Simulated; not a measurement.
# CeNi5, PBE: a self-consistent calculation at fixed positions

Program: an electronic-structure code (development build), plane waves with its own PAW datasets. The cell matches entry 1524202 of the Crystallography Open Database, at 1.048 times its volume per atom.

## Input

Lengths are in Å, energies in eV and positions fractional. Keys for the starting density, mixing and convergence are left out.

```yaml
crystal:
  lattice:
    - [4.95520289, 0.0, 0.0]
    - [-2.47760144, 4.29133367, 0.0]
    - [0.0, 0.0, 4.05638048]
  atoms:
    - { symbol: Ce, position: [0.0, 0.0, 0.0], spin: 1.0 }
    - { symbol: Ni, position: [0.3333, 0.6667, 0.0], spin: 2.0 }
    - { symbol: Ni, position: [0.6666, 0.3333, 0.0], spin: 2.0 }
    - { symbol: Ni, position: [0.5, 0.0, 0.5], spin: 2.0 }
    - { symbol: Ni, position: [0.5, 0.5, 0.5], spin: 2.0 }
    - { symbol: Ni, position: [0.0, 0.5, 0.5], spin: 2.0 }
kpoints:
  mp_grid: { grid: [4, 4, 5], shift: [0.0, 0.0, 0.0] }
magnetization:
  spin_polarized: true
scf:
  occupations: { method: cold, width: 0.0304 }
hamiltonian:
  pseudopotentials: { kind: paw }
  xc: pbe
basis:
  ecutwfc: 420
```

## Result

- Free energy: -35776.1991 eV per cell, -5962.6999 eV per atom (its zero depends on the PAW datasets)
- Energy extrapolated to zero smearing: -35776.1993 eV per cell
- Valence electrons: 102
- k-points at the start of the run: 21
- Spin: collinear
- Total spin moment of the cell: about 1.1 μB

Electrons near each atom are the smooth valence density's integral over a sphere (radii in Å: Ce 1.40, Ni 1.38). The spheres may overlap, only waves up to 11 Å⁻¹ are summed, and the values aren't ionic charges. The spin moments are the program's own, from other spheres that don't overlap.

| Atom | Electrons | Spin moment, μB |
|---|---|---|
| Ce 1 | 9.31 | -0.28 |
| Ni 2 | 17.84 | 0.24 |
| Ni 3 | 17.84 | 0.24 |
| Ni 4 | 17.86 | 0.37 |
| Ni 5 | 17.86 | 0.37 |
| Ni 6 | 17.86 | 0.37 |

Long-wave Fourier components of the smooth valence density, as its integral over the cell times exp(-iG·r), in electrons:

| h k l | d, Å | Re | Im |
|---|---|---|---|
| 0 1 0 | 4.291 | -23.9 | 0.00 |
| 1 0 0 | 4.291 | -23.9 | 0.00 |
| 1 -1 0 | 4.291 | -23.9 | 0.00 |
| 0 0 1 | 4.056 | -8.38 | 0.00 |
| 0 1 1 | 2.948 | 4.42 | 0.00 |
| 0 1 -1 | 2.948 | 4.42 | 0.00 |
| 1 0 1 | 2.948 | 4.41 | 0.00 |
| 1 0 -1 | 2.948 | 4.41 | 0.00 |
| 1 -1 1 | 2.948 | 4.41 | 0.00 |
| 1 -1 -1 | 2.948 | 4.41 | 0.00 |
| 1 1 0 | 2.478 | 15.2 | 0.01 |
| 1 -2 0 | 2.478 | 15.2 | 0.01 |
| 2 -1 0 | 2.478 | 15.2 | 0.02 |
| 0 2 0 | 2.146 | 24.0 | 0.00 |

This state isn't known to be the ground state. An open f shell has many self-consistent states, and a run often ends in a higher one.
